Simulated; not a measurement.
# S5In2Zn2, a composed functional: a self-consistent calculation at fixed positions

Program: an electronic-structure code (development build), plane waves with its own PAW datasets. The cell is strained, with displaced atoms. It was generated, and needn't be a real material.

## Input

Lengths are in Å, energies in eV and positions fractional. Keys for the starting density, mixing and convergence are left out.

```yaml
crystal:
  lattice:
    - [3.834524, -0.044648, -0.04337]
    - [-1.955928, 3.408729, -0.0145]
    - [-2.103892, 0.98374, 15.521865]
  atoms:
    - { symbol: S, position: [0.618464, 0.391947, 0.823627] }
    - { symbol: S, position: [0.472205, 0.536342, 0.407043] }
    - { symbol: S, position: [0.760382, 0.257127, 0.231564] }
    - { symbol: S, position: [0.997568, 0.981444, 0.017524] }
    - { symbol: S, position: [0.869419, 0.136405, 0.602756] }
    - { symbol: In, position: [0.106188, 0.893415, 0.317668] }
    - { symbol: In, position: [0.919831, 0.076561, 0.763475] }
    - { symbol: Zn, position: [0.687951, 0.298234, 0.069353] }
    - { symbol: Zn, position: [0.504699, 0.46542, 0.560287] }
kpoints:
  mp_grid: { grid: [3, 3, 1], shift: [0, 0, 0] }
magnetization:
  spin_polarized: false
scf:
  occupations: { method: fermi_dirac }
hamiltonian:
  pseudopotentials: { kind: paw }
  xc: { exchange: pbe, correlation: pbe, exx: { coeff: 0.187 } }
basis:
  ecutwfc: 420
```

## Result

The hybrid ran on the mesh above. Its free energy and density were then corrected to a 6×5×2 mesh, by adding the change that a PBE run showed between the two meshes.

- Free energy: -22357.0539 eV per cell, -2484.1171 eV per atom (its zero depends on the PAW datasets)
- Valence electrons: 80
- k-points at the start of the run: 5
- Spin: not polarised

Electrons near each atom are the smooth valence density's integral over a sphere (radii in Å: S 1.32, In 1.40, Zn 1.40). The spheres may overlap, only waves up to 11 Å⁻¹ are summed, and the values aren't ionic charges.

| Atom | Electrons |
|---|---|
| S 1 | 5.40 |
| S 2 | 5.38 |
| S 3 | 5.36 |
| S 4 | 5.34 |
| S 5 | 5.48 |
| In 6 | 11.38 |
| In 7 | 11.60 |
| Zn 8 | 11.25 |
| Zn 9 | 11.42 |

Long-wave Fourier components of the smooth valence density, as its integral over the cell times exp(-iG·r), in electrons:

| h k l | d, Å | Re | Im |
|---|---|---|---|
| 0 0 1 | 15.507 | -4.77 | -0.58 |
| 0 0 2 | 7.753 | -3.32 | -3.82 |
| 0 0 3 | 5.169 | 6.65 | -5.95 |
| 0 0 4 | 3.877 | 6.36 | -33.3 |
| 0 1 0 | 3.381 | 1.98 | -15.7 |
| 1 -1 -1 | 3.363 | 0.31 | -14.8 |
| 0 1 1 | 3.339 | 12.7 | -8.04 |
| 1 -1 0 | 3.330 | 11.3 | -7.96 |
| 1 0 0 | 3.287 | 1.41 | 14.2 |
| 1 0 -1 | 3.284 | 11.7 | 9.69 |
| 0 1 -1 | 3.269 | 0.53 | -7.55 |
| 1 -1 -2 | 3.244 | -0.23 | -8.50 |
| 0 1 2 | 3.159 | -27.5 | 4.46 |
| 1 -1 1 | 3.159 | -27.0 | 5.81 |

This state isn't known to be the ground state.
